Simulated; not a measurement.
# NiAgO2, r2SCAN0: a self-consistent calculation at fixed positions

Program: an electronic-structure code (development build), plane waves with its own PAW datasets. The cell is strained, with displaced atoms. It was generated, and needn't be a real material.

## Input

Lengths are in Å, energies in eV and positions fractional. Keys for the starting density, mixing and convergence are left out.

```yaml
crystal:
  lattice:
    - [2.998377, 0.06187, 0.006456]
    - [-1.445608, 2.695726, 0.03542]
    - [-0.022269, -1.724792, 6.143727]
  atoms:
    - { symbol: Ni, position: [0.519802, 0.063416, 0.497936], spin: 2.0 }
    - { symbol: Ag, position: [0.969052, 0.992965, 0.998349] }
    - { symbol: O, position: [0.047376, 0.15339, 0.323067] }
    - { symbol: O, position: [0.832896, 0.713722, 0.637863] }
kpoints:
  mp_grid: { grid: [7, 7, 3], shift: [0, 0, 0] }
magnetization:
  spin_polarized: true
scf:
  occupations: { method: gaussian, width: 0.2827 }
hamiltonian:
  pseudopotentials: { kind: paw }
  xc: r2scan0
basis:
  ecutwfc: 500
```

## Result

- Free energy: -14579.4091 eV per cell, -3644.8523 eV per atom (its zero depends on the PAW datasets)
- Energy extrapolated to zero smearing: -14579.4091 eV per cell
- Valence electrons: 49
- k-points at the start of the run: 74
- Spin: collinear
- Total spin moment of the cell: about 3.0 μB

Electrons near each atom are the smooth valence density's integral over a sphere (radii in Å: Ni 1.38, Ag 1.40, O 0.95). The spheres may overlap, only waves up to 11 Å⁻¹ are summed, and the values aren't ionic charges. The spin moments are the program's own, from other spheres that don't overlap.

| Atom | Electrons | Spin moment, μB |
|---|---|---|
| Ni 1 | 18.09 | 2.10 |
| Ag 2 | 18.10 | 0.03 |
| O 3 | 5.73 | 0.37 |
| O 4 | 5.75 | 0.35 |

Long-wave Fourier components of the smooth valence density, as its integral over the cell times exp(-iG·r), in electrons:

| h k l | d, Å | Re | Im |
|---|---|---|---|
| 0 0 1 | 6.168 | -5.62 | -0.82 |
| 0 0 2 | 3.084 | 22.8 | -0.26 |
| 0 1 -1 | 2.684 | 5.76 | 7.17 |
| 1 0 0 | 2.650 | 4.85 | 6.14 |
| 0 1 0 | 2.634 | 24.2 | -3.68 |
| 1 -1 0 | 2.561 | 5.27 | -1.92 |
| 1 0 -1 | 2.555 | 23.7 | 0.55 |
| 1 -1 1 | 2.480 | 23.1 | 5.20 |
| 1 0 1 | 2.331 | 15.3 | -2.57 |
| 0 1 -2 | 2.318 | 13.7 | -5.79 |
| 1 -1 -1 | 2.265 | 14.0 | 5.43 |
| 0 1 1 | 2.225 | -6.27 | 1.48 |
| 1 0 -2 | 2.148 | -7.46 | 2.47 |
| 1 -1 2 | 2.107 | -7.10 | -2.82 |

This state isn't known to be the ground state.
